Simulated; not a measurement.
# Pb2Ga4Ge8, PBE: a self-consistent calculation at fixed positions

Program: an electronic-structure code (development build), plane waves with its own PAW datasets. The cell is a slab in vacuum. It was generated, and needn't be a real material.

## Input

Lengths are in Å, energies in eV and positions fractional. Keys for the starting density, mixing and convergence are left out.

```yaml
crystal:
  lattice:
    - [5.844477, 0.0, 0.0]
    - [2.805777, 5.261345, 0.0]
    - [0.0, 0.0, 16.962621]
  atoms:
    - { symbol: Pb, position: [0.04053, 0.050582, 0.322681] }
    - { symbol: Pb, position: [0.044968, 0.947327, 0.051998] }
    - { symbol: Ga, position: [0.383053, 0.353807, 0.430955] }
    - { symbol: Ga, position: [0.740802, 0.648341, 0.489908] }
    - { symbol: Ga, position: [0.340207, 0.339148, 0.216279] }
    - { symbol: Ga, position: [0.67337, 0.653301, 0.160485] }
    - { symbol: Ge, position: [0.708803, 0.366049, 0.42817] }
    - { symbol: Ge, position: [0.108635, 0.632594, 0.494561] }
    - { symbol: Ge, position: [0.68549, 0.356802, 0.221266] }
    - { symbol: Ge, position: [0.029624, 0.631884, 0.156123] }
    - { symbol: Ge, position: [0.423512, 0.002229, 0.458571] }
    - { symbol: Ge, position: [0.374292, 0.993021, 0.186064] }
    - { symbol: Ge, position: [0.197694, 0.385526, 0.323538] }
    - { symbol: Ge, position: [0.527881, 0.613109, 0.051624] }
kpoints:
  mp_grid: { grid: [4, 4, 1], shift: [0.5, 0.0, 0.0] }
magnetization:
  spin_polarized: false
scf:
  occupations: { method: fermi_dirac }
  lower_state_search: "off"
hamiltonian:
  pseudopotentials: { kind: paw }
  xc: pbe
basis:
  ecutwfc: 420
```

## Result

- Free energy: -73278.9052 eV per cell, -5234.2075 eV per atom (its zero depends on the PAW datasets)
- Energy extrapolated to zero smearing: -73278.7733 eV per cell
- Valence electrons: 192
- k-points at the start of the run: 8
- Spin: not polarised

Electrons near each atom are the smooth valence density's integral over a sphere (radii in Å: Pb 1.40, Ga 1.40, Ge 1.40). The spheres may overlap, only waves up to 11 Å⁻¹ are summed, and the values aren't ionic charges.

| Atom | Electrons |
|---|---|
| Pb 1 | 12.23 |
| Pb 2 | 12.13 |
| Ga 3 | 13.97 |
| Ga 4 | 13.00 |
| Ga 5 | 13.81 |
| Ga 6 | 13.87 |
| Ge 7 | 13.70 |
| Ge 8 | 13.39 |
| Ge 9 | 13.59 |
| Ge 10 | 13.54 |
| Ge 11 | 13.32 |
| Ge 12 | 13.58 |
| Ge 13 | 13.72 |
| Ge 14 | 13.01 |

Long-wave Fourier components of the smooth valence density, as its integral over the cell times exp(-iG·r), in electrons:

| h k l | d, Å | Re | Im |
|---|---|---|---|
| 0 0 1 | 16.963 | -25.0 | -111 |
| 0 0 2 | 8.481 | 14.8 | -8.85 |
| 0 0 3 | 5.654 | -49.8 | -30.0 |
| 0 1 0 | 5.261 | -31.2 | -0.46 |
| 1 0 0 | 5.157 | -12.9 | -12.1 |
| 1 1 0 | 5.061 | -5.74 | -5.24 |
| 0 1 1 | 5.025 | -4.96 | 37.2 |
| 0 1 -1 | 5.025 | 27.4 | 3.86 |
| 1 0 1 | 4.934 | -9.03 | 11.9 |
| 1 0 -1 | 4.934 | 14.2 | -3.46 |
| 1 1 1 | 4.850 | 17.2 | -9.91 |
| 1 1 -1 | 4.850 | 23.2 | -19.2 |
| 0 1 2 | 4.471 | 32.7 | 33.5 |
| 0 1 -2 | 4.471 | -39.8 | 27.8 |

This state isn't known to be the ground state.
